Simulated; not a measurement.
# Li2Zn2P2, a composed functional: a self-consistent calculation at fixed positions

Program: an electronic-structure code (development build), plane waves with its own PAW datasets. The cell is strained, with displaced atoms. It was generated, and needn't be a real material.

## Input

Lengths are in Å, energies in eV and positions fractional. Keys for the starting density, mixing and convergence are left out.

```yaml
crystal:
  lattice:
    - [-2.775638, 5.455602, 2.803414]
    - [2.804426, 0.031694, 2.768815]
    - [2.87738, 2.799303, -0.041261]
  atoms:
    - { symbol: Li, position: [0.389825, 0.131991, 0.710425] }
    - { symbol: Li, position: [0.884632, 0.631392, 0.760809] }
    - { symbol: Zn, position: [0.169612, 0.347787, 0.211973] }
    - { symbol: Zn, position: [0.616094, 0.851058, 0.23136] }
    - { symbol: P, position: [0.02188, 0.013187, 0.943528] }
    - { symbol: P, position: [0.512386, 0.525735, 0.020631] }
kpoints:
  mp_grid: { grid: [2, 3, 4], shift: [0, 0, 0] }
magnetization:
  spin_polarized: false
scf:
  occupations: { method: fermi_dirac }
hamiltonian:
  pseudopotentials: { kind: paw }
  xc:
    exchange: pbe
    correlation: pbe
    exx: { coeff: 0.406, omega: 0.317 }
basis:
  ecutwfc: 420
```

## Result

The hybrid ran on the mesh above. Its free energy and density were then corrected to a 3×5×6 mesh, by adding the change that a PBE run showed between the two meshes.

- Free energy: -8563.0650 eV per cell, -1427.1775 eV per atom (its zero depends on the PAW datasets)
- Valence electrons: 40
- k-points at the start of the run: 14
- Spin: not polarised

Electrons near each atom are the smooth valence density's integral over a sphere (radii in Å: Li 1.40, Zn 1.40, P 1.39). The spheres may overlap, only waves up to 11 Å⁻¹ are summed, and the values aren't ionic charges.

| Atom | Electrons |
|---|---|
| Li 1 | 3.34 |
| Li 2 | 3.13 |
| Zn 3 | 11.54 |
| Zn 4 | 11.56 |
| P 5 | 4.72 |
| P 6 | 5.07 |

Long-wave Fourier components of the smooth valence density, as the integral over the cell of the density times exp(-iG·r), in electrons:

| h k l | d, Å | Re | Im |
|---|---|---|---|
| 1 0 0 | 6.412 | -2.85 | -2.48 |
| 0 1 1 | 3.411 | -1.03 | 0.67 |
| 1 0 1 | 3.377 | -1.06 | 2.69 |
| 0 1 0 | 3.352 | 0.13 | 0.05 |
| 0 0 1 | 3.293 | 7.12 | -13.1 |
| 1 1 1 | 3.229 | 0.14 | 12.6 |
| 2 0 0 | 3.206 | 1.06 | -13.2 |
| 1 -1 0 | 3.181 | 8.63 | 12.7 |
| 1 -1 -1 | 2.832 | -14.8 | 7.12 |
| 1 1 0 | 2.798 | -16.6 | -1.09 |
| 2 0 1 | 2.755 | -16.1 | 0.62 |
| 1 0 -1 | 2.622 | 2.01 | -3.49 |
| 2 1 1 | 2.544 | 2.87 | -2.24 |
| 2 -1 0 | 2.521 | 2.03 | -4.98 |

This state isn't known to be the ground state.
